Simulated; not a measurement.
# Yb2Au2Ge6, r2SCAN +U: a self-consistent calculation at fixed positions

Program: an electronic-structure code (development build), plane waves with its own PAW datasets. The cell is a known structure type with other elements put in, at an estimated volume. It was generated, and needn't be a real material.

## Input

Lengths are in Å, energies in eV and positions fractional. Keys for the starting density, mixing and convergence are left out.

```yaml
crystal:
  lattice:
    - [0.0, 4.22426848, 0.0]
    - [5.93199192, -2.11213424, 0.0]
    - [3.00322998, 0.0, -7.89195283]
  atoms:
    - { symbol: Yb, position: [0.0, 0.0, 0.5] }
    - { symbol: Yb, position: [0.0, 0.0, 0.0] }
    - { symbol: Au, position: [0.3893, 0.7786, 0.8058] }
    - { symbol: Au, position: [0.6107, 0.2214, 0.1942] }
    - { symbol: Ge, position: [0.7504, 0.5008, 0.875] }
    - { symbol: Ge, position: [0.2496, 0.4992, 0.125] }
    - { symbol: Ge, position: [0.25, 0.5, 0.6249] }
    - { symbol: Ge, position: [0.75, 0.5, 0.3751] }
    - { symbol: Ge, position: [0.389, 0.778, 0.3053] }
    - { symbol: Ge, position: [0.611, 0.222, 0.6947] }
kpoints:
  mp_grid: { grid: [5, 3, 3], shift: [0.5, 0.0, 0.0] }
magnetization:
  spin_polarized: true
scf:
  occupations: { method: fermi_dirac }
hamiltonian:
  pseudopotentials: { kind: paw }
  xc: r2scan
  hubbard:
    projectors: all-electron-ortho-atomic
    sites: [{ species: Yb, l: f, u_eff: 5.44 }]
basis:
  ecutwfc: 500
```

## Result

- Free energy: -79757.8901 eV per cell, -7975.7890 eV per atom (its zero depends on the PAW datasets)
- Energy extrapolated to zero smearing: -79757.8328 eV per cell
- Valence electrons: 170
- k-points at the start of the run: 23
- Spin: collinear, with every site's spin moment under 0.01 μB

Electrons near each atom are the smooth valence density's integral over a sphere (radii in Å: Yb 1.40, Au 1.40, Ge 1.40). The spheres may overlap, only waves up to 11 Å⁻¹ are summed, and the values aren't ionic charges.

| Atom | Electrons |
|---|---|
| Yb 1 | 22.08 |
| Yb 2 | 22.06 |
| Au 3 | 18.15 |
| Au 4 | 18.15 |
| Ge 5 | 13.02 |
| Ge 6 | 13.02 |
| Ge 7 | 13.01 |
| Ge 8 | 13.01 |
| Ge 9 | 13.18 |
| Ge 10 | 13.18 |

Long-wave Fourier components of the smooth valence density, as its integral over the cell times exp(-iG·r), in electrons:

| h k l | d, Å | Re | Im |
|---|---|---|---|
| 0 0 1 | 7.892 | 3.17 | 0.00 |
| 0 1 1 | 5.561 | -6.94 | 0.00 |
| 0 1 0 | 5.544 | 2.96 | 0.00 |
| 1 0 0 | 3.947 | -1.08 | 0.00 |
| 1 -1 0 | 3.947 | -1.07 | 0.00 |
| 0 0 2 | 3.946 | -1.05 | 0.00 |
| 0 1 2 | 3.945 | -1.35 | 0.00 |
| 0 1 -1 | 3.927 | 6.32 | 0.00 |
| 1 0 1 | 3.724 | 1.89 | 0.00 |
| 1 -1 -1 | 3.724 | 1.89 | 0.00 |
| 1 0 -1 | 3.364 | -4.36 | 0.00 |
| 1 -1 1 | 3.364 | -4.36 | 0.00 |
| 1 0 2 | 2.986 | 36.9 | 0.00 |
| 1 -1 -2 | 2.986 | 36.8 | 0.00 |

This state isn't known to be the ground state.
